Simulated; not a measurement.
# LuF3, r2SCAN: a self-consistent calculation at fixed positions

Program: an electronic-structure code (development build), plane waves with its own PAW datasets. The system is an isolated atom, molecule or cluster in a periodic box.

## Input

Lengths are in Å, energies in eV and positions fractional. Keys for the starting density, mixing and convergence are left out.

```yaml
crystal:
  lattice:
    - [11.744413, 0.0, 0.0]
    - [0.0, 10.328824, 0.0]
    - [0.0, 0.0, 10.406573]
  atoms:
    - { symbol: Lu, position: [0.512834074, 0.510824278, 0.462606083] }
    - { symbol: F, position: [0.534553091, 0.373293128, 0.629495828] }
    - { symbol: F, position: [0.328298986, 0.550920138, 0.370504172] }
    - { symbol: F, position: [0.671701014, 0.626706872, 0.379310133] }
kpoints:
  mp_grid: { grid: [1, 1, 1], shift: [0.0, 0.0, 0.0] }
magnetization:
  spin_polarized: false
scf:
  occupations: { method: fermi_dirac }
  lower_state_search: "off"
hamiltonian:
  pseudopotentials: { kind: paw }
  xc: r2scan
basis:
  ecutwfc: 500
```

## Result

- Free energy: -17174.2349 eV per cell, -4293.5587 eV per atom (its zero depends on the PAW datasets)
- Energy extrapolated to zero smearing: -17174.2349 eV per cell
- Valence electrons: 46
- k-points at the start of the run: 1
- Spin: not polarised

Electrons near each atom are the smooth valence density's integral over a sphere (radii in Å: Lu 1.40, F 0.96). The spheres may overlap, only waves up to 11 Å⁻¹ are summed, and the values aren't ionic charges.

| Atom | Electrons |
|---|---|
| Lu 1 | 22.44 |
| F 2 | 6.65 |
| F 3 | 6.62 |
| F 4 | 6.62 |

Long-wave Fourier components of the smooth valence density, as its integral over the cell times exp(-iG·r), in electrons:

| h k l | d, Å | Re | Im |
|---|---|---|---|
| 1 0 0 | 11.744 | -36.9 | 3.41 |
| 0 0 1 | 10.407 | -37.5 | -10.3 |
| 0 1 0 | 10.329 | -39.9 | 3.87 |
| 1 0 1 | 7.789 | 30.1 | 1.84 |
| 1 0 -1 | 7.789 | 32.1 | -7.93 |
| 1 1 0 | 7.756 | 31.0 | -1.29 |
| 1 -1 0 | 7.756 | 34.1 | -1.26 |
| 0 1 1 | 7.331 | 42.4 | 6.67 |
| 0 1 -1 | 7.331 | 23.9 | -13.1 |
| 1 1 1 | 6.219 | -31.4 | -0.96 |
| 1 1 -1 | 6.219 | -22.0 | 4.98 |
| 1 -1 1 | 6.219 | -21.2 | -6.81 |
| 1 -1 -1 | 6.219 | -37.3 | 8.86 |
| 2 0 0 | 5.872 | 19.6 | -6.31 |

This state isn't known to be the ground state.
